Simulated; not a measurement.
# GePt2Se4Cd, a composed functional: a self-consistent calculation at fixed positions

Program: an electronic-structure code (development build), plane waves with its own PAW datasets. The cell is a known structure type with other elements put in, then strained and with its atoms displaced. It was generated, and needn't be a real material.

## Input

Lengths are in Å, energies in eV and positions fractional. Keys for the starting density, mixing and convergence are left out.

```yaml
crystal:
  lattice:
    - [0.016493, 5.733605, 0.031376]
    - [5.742926, 0.016493, 0.015911]
    - [2.864411, 2.844882, -5.533209]
  atoms:
    - { symbol: Ge, position: [0.534031, 0.504446, 0.980762] }
    - { symbol: Pt, position: [0.282145, 0.764551, 0.511612] }
    - { symbol: Pt, position: [0.744395, 0.230467, 0.499658] }
    - { symbol: Se, position: [0.390983, 0.428567, 0.729924] }
    - { symbol: Se, position: [0.612471, 0.122805, 0.240964] }
    - { symbol: Se, position: [0.890009, 0.822633, 0.726718] }
    - { symbol: Se, position: [0.118673, 0.547112, 0.270773] }
    - { symbol: Cd, position: [0.961061, 0.014601, 0.976564] }
kpoints:
  mp_grid: { grid: [4, 4, 3], shift: [0.0, 0.0, 0.5] }
magnetization:
  spin_polarized: false
scf:
  occupations: { method: cold, width: 0.0185 }
  lower_state_search: "off"
hamiltonian:
  pseudopotentials: { kind: paw }
  xc: { exchange: { slater: 0.86, pbe: 0.14 }, correlation: pbe }
basis:
  ecutwfc: 420
```

## Result

- Free energy: -58145.5856 eV per cell, -7268.1982 eV per atom (its zero depends on the PAW datasets)
- Energy extrapolated to zero smearing: -58145.5854 eV per cell
- Valence electrons: 134
- k-points at the start of the run: 26
- Spin: not polarised

Electrons near each atom are the smooth valence density's integral over a sphere (radii in Å: Ge 1.40, Pt 1.40, Se 1.40, Cd 1.40). The spheres may overlap, only waves up to 11 Å⁻¹ are summed, and the values aren't ionic charges.

| Atom | Electrons |
|---|---|
| Ge 1 | 13.22 |
| Pt 2 | 17.47 |
| Pt 3 | 17.05 |
| Se 4 | 15.41 |
| Se 5 | 15.46 |
| Se 6 | 15.48 |
| Se 7 | 15.07 |
| Cd 8 | 18.82 |

Long-wave Fourier components of the smooth valence density, as its integral over the cell times exp(-iG·r), in electrons:

| h k l | d, Å | Re | Im |
|---|---|---|---|
| 0 0 1 | 5.556 | -6.12 | 4.97 |
| 1 0 0 | 5.118 | 0.99 | 6.60 |
| 0 1 0 | 5.113 | -1.35 | -0.39 |
| 0 1 1 | 5.090 | -8.02 | -5.21 |
| 1 0 1 | 5.073 | 6.00 | 8.86 |
| 1 1 1 | 4.069 | 0.49 | 12.0 |
| 1 -1 0 | 4.046 | -1.29 | 8.26 |
| 1 1 0 | 3.301 | 42.1 | 41.0 |
| 1 -1 -1 | 3.277 | 38.4 | -45.0 |
| 1 1 2 | 3.265 | 53.7 | -40.1 |
| 1 -1 1 | 3.265 | 49.5 | 45.1 |
| 1 0 -1 | 3.127 | 4.86 | 5.47 |
| 0 1 -1 | 3.121 | 14.2 | -1.09 |
| 0 1 2 | 3.105 | 15.2 | -2.42 |

This state isn't known to be the ground state.
